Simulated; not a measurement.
# Tm2O2Br2, PBE +U: a self-consistent calculation at fixed positions

Program: an electronic-structure code (development build), plane waves with its own PAW datasets. The cell is a known structure type with other elements put in, at an estimated volume. It was generated, and needn't be a real material.

## Input

Lengths are in Å, energies in eV and positions fractional. Keys for the starting density, mixing and convergence are left out.

```yaml
crystal:
  lattice:
    - [4.00582426, 0.0, 0.0]
    - [0.0, 4.00582426, 0.0]
    - [0.0, 0.0, 7.54054974]
  atoms:
    - { symbol: Tm, position: [0.0, 0.5, 0.16], spin: 2.0 }
    - { symbol: Tm, position: [0.5, 0.0, 0.84], spin: 2.0 }
    - { symbol: O, position: [0.0, 0.0, 0.0] }
    - { symbol: O, position: [0.5, 0.5, 0.0] }
    - { symbol: Br, position: [0.0, 0.5, 0.64] }
    - { symbol: Br, position: [0.5, 0.0, 0.36] }
kpoints:
  mp_grid: { grid: [5, 5, 3], shift: [0.5, 0.5, 0.5] }
magnetization:
  spin_polarized: true
scf:
  occupations: { method: fermi_dirac }
hamiltonian:
  pseudopotentials: { kind: paw }
  xc: pbe
  hubbard:
    projectors: all-electron-ortho-atomic
    sites:
      - { species: Tm, l: f, u_eff: 2.91 }
      - { species: O, l: p, u_eff: 6.9 }
basis:
  ecutwfc: 420
```

## Result

- Free energy: -32527.8494 eV per cell, -5421.3082 eV per atom (its zero depends on the PAW datasets)
- Energy extrapolated to zero smearing: -32527.8358 eV per cell
- Valence electrons: 72
- k-points at the start of the run: 38 (the crystal's symmetry wasn't imposed)
- Spin: collinear
- Total spin moment of the cell: about 4.0 μB

Electrons near each atom are the smooth valence density's integral over a sphere (radii in Å: Tm 1.40, O 0.95, Br 1.40). The spheres may overlap, only waves up to 11 Å⁻¹ are summed, and the values aren't ionic charges. The spin moments are the program's own, from other spheres that don't overlap.

| Atom | Electrons | Spin moment, μB |
|---|---|---|
| Tm 1 | 20.53 | 1.91 |
| Tm 2 | 20.53 | 1.91 |
| O 3 | 5.76 | 0.05 |
| O 4 | 5.76 | 0.05 |
| Br 5 | 6.11 | 0.01 |
| Br 6 | 6.11 | 0.01 |

Long-wave Fourier components of the smooth valence density, as its integral over the cell times exp(-iG·r), in electrons:

| h k l | d, Å | Re | Im |
|---|---|---|---|
| 0 0 1 | 7.540 | 26.6 | 0.00 |
| 0 0 2 | 3.770 | -5.77 | 0.00 |
| 0 1 1 | 3.538 | 0.00 | 22.7 |
| 0 1 -1 | 3.538 | 0.00 | -22.7 |
| 1 0 1 | 3.538 | 0.00 | -22.7 |
| 1 0 -1 | 3.538 | 0.00 | 22.7 |
| 1 1 0 | 2.833 | -26.2 | 0.00 |
| 1 -1 0 | 2.833 | -26.2 | 0.00 |
| 0 1 2 | 2.745 | -0.01 | 31.4 |
| 0 1 -2 | 2.745 | 0.01 | -31.4 |
| 1 0 2 | 2.745 | 0.00 | -31.5 |
| 1 0 -2 | 2.745 | 0.00 | 31.5 |
| 1 1 1 | 2.652 | -4.16 | -0.01 |
| 1 1 -1 | 2.652 | -4.16 | -0.01 |

This state isn't known to be the ground state. An open f shell has many self-consistent states, and a run often ends in a higher one.
